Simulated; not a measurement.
# NF3Nb, PBE with spin-orbit coupling: a self-consistent calculation at fixed positions

Program: an electronic-structure code (development build), plane waves with its own PAW datasets. The cell is a known structure type with other elements put in, at an estimated volume. It was generated, and needn't be a real material.

## Input

Lengths are in Å, energies in eV and positions fractional. Keys for the starting density, mixing and convergence are left out.

```yaml
crystal:
  lattice:
    - [3.580506, 0.0, 0.0]
    - [0.0, 3.580506, 0.0]
    - [0.0, 0.0, 3.580506]
  atoms:
    - { symbol: "N", position: [0.0, 0.0, 0.0] }
    - { symbol: F, position: [0.5, 0.5, 0.0] }
    - { symbol: F, position: [0.0, 0.5, 0.5] }
    - { symbol: F, position: [0.5, 0.0, 0.5] }
    - { symbol: Nb, position: [0.5, 0.5, 0.5], spin: 1, spin_axis: [1.0, 0.0, 0.0] }
kpoints:
  mp_grid: { grid: [5, 5, 5], shift: [0.5, 0.5, 0.5] }
magnetization:
  noncollinear: true
  spin_orbit: true
scf:
  occupations: { method: fermi_dirac }
hamiltonian:
  pseudopotentials: { kind: paw_fr }
  xc: pbe
basis:
  ecutwfc: 420
```

## Result

- Free energy: -7354.0670 eV per cell, -1470.8134 eV per atom (its zero depends on the PAW datasets)
- Energy extrapolated to zero smearing: -7354.0224 eV per cell
- Valence electrons: 39
- k-points at the start of the run: 18
- Spin: spinor wavefunctions
- Total spin moment of the cell: about (2.0, 0.0, 0.0) μB

Electrons near each atom are the smooth valence density's integral over a sphere (radii in Å: N 1.02, F 0.96, Nb 1.40). The spheres may overlap, only waves up to 11 Å⁻¹ are summed, and the values aren't ionic charges. The spin moments are the program's own, under a smooth weight round each atom that overlaps its neighbours', so an atom can show some of a neighbour's spin and they needn't add up to the total.

| Atom | Electrons | Spin moment (x, y, z), μB |
|---|---|---|
| N 1 | 4.40 | 1.71, 0.00, 0.00 |
| F 2 | 7.02 | 0.05, 0.00, 0.00 |
| F 3 | 7.02 | 0.05, 0.00, 0.00 |
| F 4 | 7.02 | 0.05, 0.00, 0.00 |
| Nb 5 | 14.15 | -0.11, 0.00, 0.00 |

Long-wave Fourier components of the smooth valence density, as its integral over the cell times exp(-iG·r), in electrons:

| h k l | d, Å | Re | Im |
|---|---|---|---|
| 0 0 1 | 3.580 | -9.90 | 0.00 |
| 0 1 0 | 3.580 | -9.90 | 0.00 |
| 1 0 0 | 3.580 | -9.90 | 0.00 |
| 0 1 1 | 2.532 | 3.49 | 0.00 |
| 0 1 -1 | 2.532 | 3.49 | 0.00 |
| 1 0 1 | 2.532 | 3.49 | 0.00 |
| 1 0 -1 | 2.532 | 3.49 | 0.00 |
| 1 1 0 | 2.532 | 3.49 | 0.00 |
| 1 -1 0 | 2.532 | 3.49 | 0.00 |
| 1 1 1 | 2.067 | 10.5 | 0.00 |
| 1 1 -1 | 2.067 | 10.5 | 0.00 |
| 1 -1 1 | 2.067 | 10.5 | 0.00 |
| 1 -1 -1 | 2.067 | 10.5 | 0.00 |
| 0 0 2 | 1.790 | 15.3 | 0.00 |

This state isn't known to be the ground state.
